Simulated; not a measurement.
# AuPtSe4, a composed functional: a self-consistent calculation at fixed positions

Program: an electronic-structure code (development build), plane waves with its own PAW datasets. The cell is a crystal's, with a point defect. It was generated, and needn't be a real material.

## Input

Lengths are in Å, energies in eV and positions fractional. Keys for the starting density, mixing and convergence are left out.

```yaml
crystal:
  lattice:
    - [4.012713, -0.050334, -5.310673]
    - [-1.882366, 3.027492, 0.123285]
    - [3.585453, 0.089998, 4.996347]
  atoms:
    - { symbol: Au, position: [0.033118, 0.013607, 0.015341] }
    - { symbol: Pt, position: [0.491351, 0.011136, 0.490318] }
    - { symbol: Se, position: [0.038266, 0.699978, 0.312015] }
    - { symbol: Se, position: [0.541821, 0.678518, 0.830035] }
    - { symbol: Se, position: [0.481744, 0.343384, 0.229252] }
    - { symbol: Se, position: [0.993512, 0.40446, 0.746423] }
kpoints:
  mp_grid: { grid: [3, 6, 4], shift: [0.5, 0.5, 0.5] }
magnetization:
  spin_polarized: false
scf:
  occupations: { method: fermi_dirac }
  lower_state_search: "off"
hamiltonian:
  pseudopotentials: { kind: paw }
  xc: { exchange: r2scan, correlation: pbe }
total_charge: -1
basis:
  ecutwfc: 500
```

## Result

- Free energy: -47592.4548 eV per cell, -7932.0758 eV per atom (its zero depends on the PAW datasets)
- Energy extrapolated to zero smearing: -47592.4129 eV per cell
- Valence electrons: 102
- k-points at the start of the run: 36
- Spin: not polarised

Electrons near each atom are the smooth valence density's integral over a sphere (radii in Å: Au 1.40, Pt 1.40, Se 1.40). The spheres may overlap, only waves up to 11 Å⁻¹ are summed, and the values aren't ionic charges.

| Atom | Electrons |
|---|---|
| Au 1 | 18.44 |
| Pt 2 | 17.31 |
| Se 3 | 15.28 |
| Se 4 | 15.14 |
| Se 5 | 15.54 |
| Se 6 | 15.46 |

Long-wave Fourier components of the smooth valence density, as its integral over the cell times exp(-iG·r), in electrons:

| h k l | d, Å | Re | Im |
|---|---|---|---|
| 1 0 0 | 5.615 | 0.71 | -4.92 |
| 0 0 1 | 5.341 | 3.79 | -2.97 |
| 1 0 -1 | 5.139 | 25.3 | -2.36 |
| 1 -1 0 | 3.426 | -0.02 | -6.90 |
| 0 1 -1 | 3.293 | 1.27 | 5.70 |
| 1 0 1 | 3.233 | 5.24 | 2.61 |
| 1 -1 1 | 3.197 | -0.68 | 1.12 |
| 2 0 -1 | 3.099 | 0.56 | -4.34 |
| 0 1 0 | 3.036 | -0.55 | 3.17 |
| 1 0 -2 | 2.960 | -0.52 | 0.84 |
| 2 -1 0 | 2.824 | -12.3 | -2.60 |
| 2 0 0 | 2.807 | 58.8 | -10.1 |
| 0 0 2 | 2.671 | -12.4 | 11.7 |
| 1 -1 -1 | 2.648 | 53.5 | 10.3 |

This state isn't known to be the ground state.
